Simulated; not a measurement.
# Ni4S4Sb4, PBE with spin-orbit coupling: a self-consistent calculation at fixed positions

Program: an electronic-structure code (development build), plane waves with its own PAW datasets. The cell is strained, with displaced atoms. It was generated, and needn't be a real material.

## Input

Lengths are in Å, energies in eV and positions fractional. Keys for the starting density, mixing and convergence are left out.

```yaml
crystal:
  lattice:
    - [5.613405, -0.030677, 0.109715]
    - [-0.030677, 5.783619, 0.026413]
    - [0.109715, 0.026413, 5.787018]
  atoms:
    - { symbol: Ni, position: [0.980636, 0.988795, 0.976131] }
    - { symbol: Ni, position: [0.524343, 0.0287, 0.48132] }
    - { symbol: Ni, position: [0.486356, 0.511174, 0.023854] }
    - { symbol: Ni, position: [0.035098, 0.493634, 0.526653] }
    - { symbol: S, position: [0.38287, 0.37269, 0.401098] }
    - { symbol: S, position: [0.100006, 0.616343, 0.910297] }
    - { symbol: S, position: [0.900154, 0.117535, 0.602092] }
    - { symbol: S, position: [0.60482, 0.895307, 0.105767] }
    - { symbol: Sb, position: [0.623441, 0.623088, 0.625801] }
    - { symbol: Sb, position: [0.87392, 0.383097, 0.13114] }
    - { symbol: Sb, position: [0.121742, 0.881612, 0.383555] }
    - { symbol: Sb, position: [0.366237, 0.129893, 0.883127] }
kpoints:
  mp_grid: { grid: [3, 3, 3], shift: [0.5, 0.0, 0.5] }
magnetization:
  noncollinear: true
  spin_orbit: true
scf:
  occupations: { method: fermi_dirac }
hamiltonian:
  pseudopotentials: { kind: paw_fr }
  xc: pbe
basis:
  ecutwfc: 420
```

## Result

- Free energy: -52917.1986 eV per cell, -4409.7666 eV per atom (its zero depends on the PAW datasets)
- Energy extrapolated to zero smearing: -52917.1194 eV per cell
- Valence electrons: 156
- k-points at the start of the run: 14
- Spin: spinor wavefunctions, with every site's spin moment under 0.01 μB

Electrons near each atom are the smooth valence density's integral over a sphere (radii in Å: Ni 1.38, S 1.32, Sb 1.40). The spheres may overlap, only waves up to 11 Å⁻¹ are summed, and the values aren't ionic charges.

| Atom | Electrons |
|---|---|
| Ni 1 | 18.20 |
| Ni 2 | 18.17 |
| Ni 3 | 18.11 |
| Ni 4 | 18.21 |
| S 5 | 5.66 |
| S 6 | 5.68 |
| S 7 | 5.68 |
| S 8 | 5.60 |
| Sb 9 | 13.29 |
| Sb 10 | 13.45 |
| Sb 11 | 13.44 |
| Sb 12 | 13.40 |

Long-wave Fourier components of the smooth valence density, as its integral over the cell times exp(-iG·r), in electrons:

| h k l | d, Å | Re | Im |
|---|---|---|---|
| 0 0 1 | 5.784 | -0.25 | 0.24 |
| 0 1 0 | 5.783 | -0.29 | -2.13 |
| 1 0 0 | 5.610 | 0.67 | -1.10 |
| 0 1 1 | 4.109 | -1.17 | -7.93 |
| 1 0 1 | 4.107 | 0.56 | -4.29 |
| 0 1 -1 | 4.070 | 0.28 | -8.19 |
| 1 -1 0 | 4.049 | 1.73 | -8.96 |
| 1 1 0 | 4.005 | -0.09 | -4.25 |
| 1 0 -1 | 3.951 | -1.11 | 6.70 |
| 1 -1 1 | 3.351 | 36.0 | 10.1 |
| 1 1 1 | 3.346 | 35.1 | -13.7 |
| 1 -1 -1 | 3.284 | 37.4 | -11.6 |
| 1 1 -1 | 3.241 | 35.1 | 6.09 |
| 0 0 2 | 2.892 | 55.5 | -1.53 |

This state isn't known to be the ground state.
